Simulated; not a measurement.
# Sc2B4, PBE0: a self-consistent calculation at fixed positions

Program: an electronic-structure code (development build), plane waves with its own PAW datasets. The cell is a known structure type with other elements put in, then strained and with its atoms displaced. It was generated, and needn't be a real material.

## Input

Lengths are in Å, energies in eV and positions fractional. Keys for the starting density, mixing and convergence are left out.

```yaml
crystal:
  lattice:
    - [0.015707, 3.164713, 3.203013]
    - [3.171593, 0.017126, 3.201595]
    - [3.142983, 3.134686, 0.045735]
  atoms:
    - { symbol: Sc, position: [0.985232, 0.959231, 0.06384] }
    - { symbol: Sc, position: [0.238066, 0.218267, 0.265896] }
    - { symbol: B, position: [0.628536, 0.633113, 0.598436] }
    - { symbol: B, position: [0.10469, 0.654495, 0.615722] }
    - { symbol: B, position: [0.56876, 0.638642, 0.1984] }
    - { symbol: B, position: [0.64727, 0.134153, 0.632224] }
kpoints:
  mp_grid: { grid: [3, 3, 3], shift: [0, 0, 0] }
magnetization:
  spin_polarized: false
scf:
  occupations: { method: fermi_dirac }
hamiltonian:
  pseudopotentials: { kind: paw }
  xc: pbe0
basis:
  ecutwfc: 420
```

## Result

The hybrid ran on the mesh above. Its free energy and density were then corrected to a 5×5×5 mesh, by adding the change that a PBE run showed between the two meshes.

- Free energy: -4895.2878 eV per cell, -815.8813 eV per atom (its zero depends on the PAW datasets)
- Valence electrons: 34
- k-points at the start of the run: 14
- Spin: not polarised

Electrons near each atom are the smooth valence density's integral over a sphere (radii in Å: Sc 1.40, B 1.15). The spheres may overlap, only waves up to 11 Å⁻¹ are summed, and the values aren't ionic charges.

| Atom | Electrons |
|---|---|
| Sc 1 | 10.03 |
| Sc 2 | 10.02 |
| B 3 | 2.75 |
| B 4 | 2.74 |
| B 5 | 2.80 |
| B 6 | 2.68 |

Long-wave Fourier components of the smooth valence density, as its integral over the cell times exp(-iG·r), in electrons:

| h k l | d, Å | Re | Im |
|---|---|---|---|
| 1 1 1 | 3.675 | 2.99 | 5.15 |
| 1 0 0 | 3.651 | 5.43 | -4.34 |
| 0 1 0 | 3.648 | 6.55 | -2.50 |
| 0 0 1 | 3.605 | 2.66 | -8.41 |
| 1 1 0 | 3.179 | 0.51 | 0.49 |
| 0 1 1 | 3.149 | 0.89 | -1.89 |
| 1 0 1 | 3.141 | -0.54 | -1.86 |
| 1 2 1 | 2.253 | 8.88 | 2.56 |
| 2 1 1 | 2.251 | 9.08 | 1.06 |
| 1 -1 0 | 2.229 | 9.03 | -1.18 |
| 1 0 -1 | 2.222 | 8.69 | 2.19 |
| 1 1 2 | 2.219 | 8.76 | -1.56 |
| 0 1 -1 | 2.218 | 7.93 | 3.62 |
| 2 2 1 | 1.928 | 5.68 | -3.05 |

This state isn't known to be the ground state.
